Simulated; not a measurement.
# Fe2V2O8, PBE +U: a self-consistent calculation at fixed positions

Program: an electronic-structure code (development build), plane waves with its own PAW datasets. The cell matches entry 1544379 of the Crystallography Open Database, at 1.047 times its volume per atom.

## Input

Lengths are in Å, energies in eV and positions fractional. Keys for the starting density, mixing and convergence are left out.

```yaml
crystal:
  lattice:
    - [2.85786269, 4.20037369, 0.0]
    - [2.85786269, -4.20037369, 0.0]
    - [0.0, 0.0, -6.20662539]
  atoms:
    - { symbol: Fe, position: [0.0, 0.0, 0.0], spin: 4.0 }
    - { symbol: Fe, position: [0.0, 0.0, 0.5], spin: -4.0 }
    - { symbol: V, position: [0.3599, 0.6401, 0.75], spin: 2.0 }
    - { symbol: V, position: [0.6401, 0.3599, 0.25], spin: -2.0 }
    - { symbol: O, position: [0.2413, 0.7587, 0.9676], spin: 0.0 }
    - { symbol: O, position: [0.7587, 0.2413, 0.4676], spin: 0.0 }
    - { symbol: O, position: [0.7587, 0.2413, 0.0324], spin: 0.0 }
    - { symbol: O, position: [0.2413, 0.7587, 0.5324], spin: 0.0 }
    - { symbol: O, position: [0.2154, 0.2552, 0.75], spin: 0.0 }
    - { symbol: O, position: [0.7846, 0.7448, 0.25], spin: 0.0 }
    - { symbol: O, position: [0.2552, 0.2154, 0.25], spin: 0.0 }
    - { symbol: O, position: [0.7448, 0.7846, 0.75], spin: 0.0 }
kpoints:
  mp_grid: { grid: [4, 4, 3], shift: [0.5, 0.5, 0.5] }
magnetization:
  spin_polarized: true
scf:
  occupations: { method: cold, width: 0.0283 }
hamiltonian:
  pseudopotentials: { kind: paw }
  xc: pbe
  hubbard:
    projectors: atomic
    sites:
      - { species: Fe, l: d, u_eff: 1.25 }
      - { species: V, l: d, u_eff: 4.23 }
basis:
  ecutwfc: 420
```

## Result

- Free energy: -19316.1118 eV per cell, -1609.6760 eV per atom (its zero depends on the PAW datasets)
- Energy extrapolated to zero smearing: -19316.1118 eV per cell
- Valence electrons: 106
- k-points at the start of the run: 16
- Spin: collinear
- Total spin moment of the cell: about 0.0 μB

Electrons near each atom are the smooth valence density's integral over a sphere (radii in Å: Fe 1.40, V 1.40, O 0.95). The spheres may overlap, only waves up to 11 Å⁻¹ are summed, and the values aren't ionic charges. The spin moments are the program's own, from other spheres that don't overlap.

| Atom | Electrons | Spin moment, μB |
|---|---|---|
| Fe 1 | 15.50 | 3.81 |
| Fe 2 | 15.50 | -3.81 |
| V 3 | 14.35 | 0.00 |
| V 4 | 14.35 | 0.00 |
| O 5 | 5.70 | 0.06 |
| O 6 | 5.70 | -0.06 |
| O 7 | 5.70 | 0.06 |
| O 8 | 5.70 | -0.06 |
| O 9 | 5.70 | 0.00 |
| O 10 | 5.70 | 0.00 |
| O 11 | 5.70 | 0.00 |
| O 12 | 5.70 | 0.00 |

Long-wave Fourier components of the smooth valence density, as its integral over the cell times exp(-iG·r), in electrons:

| h k l | d, Å | Re | Im |
|---|---|---|---|
| 0 1 0 | 4.726 | 16.8 | 0.00 |
| 1 0 0 | 4.726 | 16.8 | 0.00 |
| 1 -1 0 | 4.200 | 21.4 | 0.00 |
| 0 1 1 | 3.760 | -18.1 | 0.00 |
| 0 1 -1 | 3.760 | 18.1 | 0.00 |
| 1 0 1 | 3.760 | 18.1 | 0.00 |
| 1 0 -1 | 3.760 | -18.1 | 0.00 |
| 1 -1 1 | 3.479 | -21.8 | 0.00 |
| 1 -1 -1 | 3.479 | 21.8 | 0.00 |
| 0 0 2 | 3.103 | 4.28 | 0.00 |
| 1 1 0 | 2.858 | 37.6 | 0.00 |
| 0 1 2 | 2.594 | 29.2 | 0.00 |
| 0 1 -2 | 2.594 | 29.2 | 0.00 |
| 1 0 2 | 2.594 | 29.2 | 0.00 |

This state isn't known to be the ground state.
